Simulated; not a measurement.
# Ca2Se2N8, PBE: a self-consistent calculation at fixed positions

Program: an electronic-structure code (development build), plane waves with its own PAW datasets. The cell is disordered. It was generated, and needn't be a real material.

## Input

Lengths are in Å, energies in eV and positions fractional. Keys for the starting density, mixing and convergence are left out.

```yaml
crystal:
  lattice:
    - [5.348086, 0.512926, -0.889805]
    - [-0.456054, 5.799161, 0.721351]
    - [0.049456, 0.734352, 7.569452]
  atoms:
    - { symbol: Ca, position: [0.751682, 0.154284, 0.902669] }
    - { symbol: Ca, position: [0.18709, 0.085793, 0.575169] }
    - { symbol: Se, position: [0.054587, 0.652501, 0.911183] }
    - { symbol: Se, position: [0.934385, 0.75701, 0.29017] }
    - { symbol: "N", position: [0.669566, 0.931662, 0.490146] }
    - { symbol: "N", position: [0.412289, 0.750321, 0.317601] }
    - { symbol: "N", position: [0.582656, 0.439498, 0.519116] }
    - { symbol: "N", position: [0.431745, 0.332509, 0.261957] }
    - { symbol: "N", position: [0.993293, 0.362356, 0.205569] }
    - { symbol: "N", position: [0.565099, 0.679319, 0.051854] }
    - { symbol: "N", position: [0.285231, 0.116283, 0.068053] }
    - { symbol: "N", position: [0.547595, 0.640103, 0.736484] }
kpoints:
  mp_grid: { grid: [4, 3, 3], shift: [0.0, 0.5, 0.0] }
magnetization:
  spin_polarized: false
scf:
  occupations: { method: fermi_dirac }
  lower_state_search: "off"
hamiltonian:
  pseudopotentials: { kind: paw }
  xc: pbe
basis:
  ecutwfc: 420
```

## Result

- Free energy: -17613.1523 eV per cell, -1467.7627 eV per atom (its zero depends on the PAW datasets)
- Energy extrapolated to zero smearing: -17612.9804 eV per cell
- Valence electrons: 92
- k-points at the start of the run: 19
- Spin: not polarised

Electrons near each atom are the smooth valence density's integral over a sphere (radii in Å: Ca 1.40, Se 1.40, N 1.02). The spheres may overlap, only waves up to 11 Å⁻¹ are summed, and the values aren't ionic charges.

| Atom | Electrons |
|---|---|
| Ca 1 | 8.21 |
| Ca 2 | 8.20 |
| Se 3 | 14.55 |
| Se 4 | 14.48 |
| N 5 | 4.17 |
| N 6 | 4.09 |
| N 7 | 4.18 |
| N 8 | 4.07 |
| N 9 | 4.17 |
| N 10 | 4.12 |
| N 11 | 4.17 |
| N 12 | 4.15 |

Long-wave Fourier components of the smooth valence density, as its integral over the cell times exp(-iG·r), in electrons:

| h k l | d, Å | Re | Im |
|---|---|---|---|
| 0 0 1 | 7.339 | 6.31 | -9.56 |
| 0 1 0 | 5.719 | -2.80 | 16.9 |
| 1 0 0 | 5.384 | 10.3 | 2.39 |
| 0 1 1 | 5.084 | -1.66 | 3.75 |
| 1 0 -1 | 4.690 | 9.24 | 3.44 |
| 0 1 -1 | 4.096 | -13.3 | 1.64 |
| 1 0 1 | 4.060 | 9.61 | -3.80 |
| 1 1 0 | 3.980 | -4.06 | 10.3 |
| 1 -1 0 | 3.863 | 3.80 | -12.5 |
| 1 -1 -1 | 3.848 | -11.0 | 9.45 |
| 0 0 2 | 3.670 | 0.76 | 12.7 |
| 1 1 1 | 3.561 | 3.53 | 17.0 |
| 0 1 2 | 3.452 | -8.01 | -13.6 |
| 1 1 -1 | 3.439 | -6.12 | 0.23 |

This state isn't known to be the ground state.
